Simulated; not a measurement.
# CdW, PBE: a self-consistent calculation at fixed positions

Program: an electronic-structure code (development build), plane waves with its own PAW datasets. The cell is a known structure type with other elements put in, then strained and with its atoms displaced. It was generated, and needn't be a real material.

## Input

Lengths are in Å, energies in eV and positions fractional. Keys for the starting density, mixing and convergence are left out.

```yaml
crystal:
  lattice:
    - [0.062971, 2.630832, 2.455494]
    - [2.466963, 0.060662, 2.457803]
    - [2.599661, 2.765838, -0.072036]
  atoms:
    - { symbol: Cd, position: [0.553846, 0.459871, 0.48421] }
    - { symbol: W, position: [0.97268, 0.000564, 0.98003] }
kpoints:
  mp_grid: { grid: [6, 6, 6], shift: [0.5, 0.5, 0.0] }
magnetization:
  spin_polarized: false
scf:
  occupations: { method: fermi_dirac, width: 0.1087 }
  lower_state_search: "off"
hamiltonian:
  pseudopotentials: { kind: paw }
  xc: pbe
basis:
  ecutwfc: 420
```

## Result

- Free energy: -18634.1468 eV per cell, -9317.0734 eV per atom (its zero depends on the PAW datasets)
- Energy extrapolated to zero smearing: -18634.1211 eV per cell
- Valence electrons: 34
- k-points at the start of the run: 108
- Spin: not polarised

Electrons near each atom are the smooth valence density's integral over a sphere (radii in Å: Cd 1.40, W 1.40). The spheres may overlap, only waves up to 11 Å⁻¹ are summed, and the values aren't ionic charges.

| Atom | Electrons |
|---|---|
| Cd 1 | 19.69 |
| W 2 | 12.61 |

Long-wave Fourier components of the smooth valence density, as its integral over the cell times exp(-iG·r), in electrons:

| h k l | d, Å | Re | Im |
|---|---|---|---|
| 0 0 1 | 3.073 | -6.11 | -0.41 |
| 1 1 1 | 2.959 | -6.42 | 1.92 |
| 1 0 0 | 2.871 | -5.45 | 5.53 |
| 0 1 0 | 2.870 | -5.68 | -3.28 |
| 1 0 1 | 2.661 | 17.9 | -1.07 |
| 0 1 1 | 2.496 | 16.5 | 4.69 |
| 1 1 0 | 2.491 | 17.1 | -0.05 |
| 1 1 2 | 1.893 | 11.7 | 2.38 |
| 0 1 -1 | 1.844 | 11.4 | 0.82 |
| 2 1 1 | 1.794 | 10.3 | -1.13 |
| 1 0 -1 | 1.787 | 10.1 | -3.18 |
| 1 -1 0 | 1.756 | 9.26 | -3.74 |
| 1 2 1 | 1.740 | 10.0 | 2.79 |
| 1 0 2 | 1.638 | -4.48 | 1.93 |

This state isn't known to be the ground state.
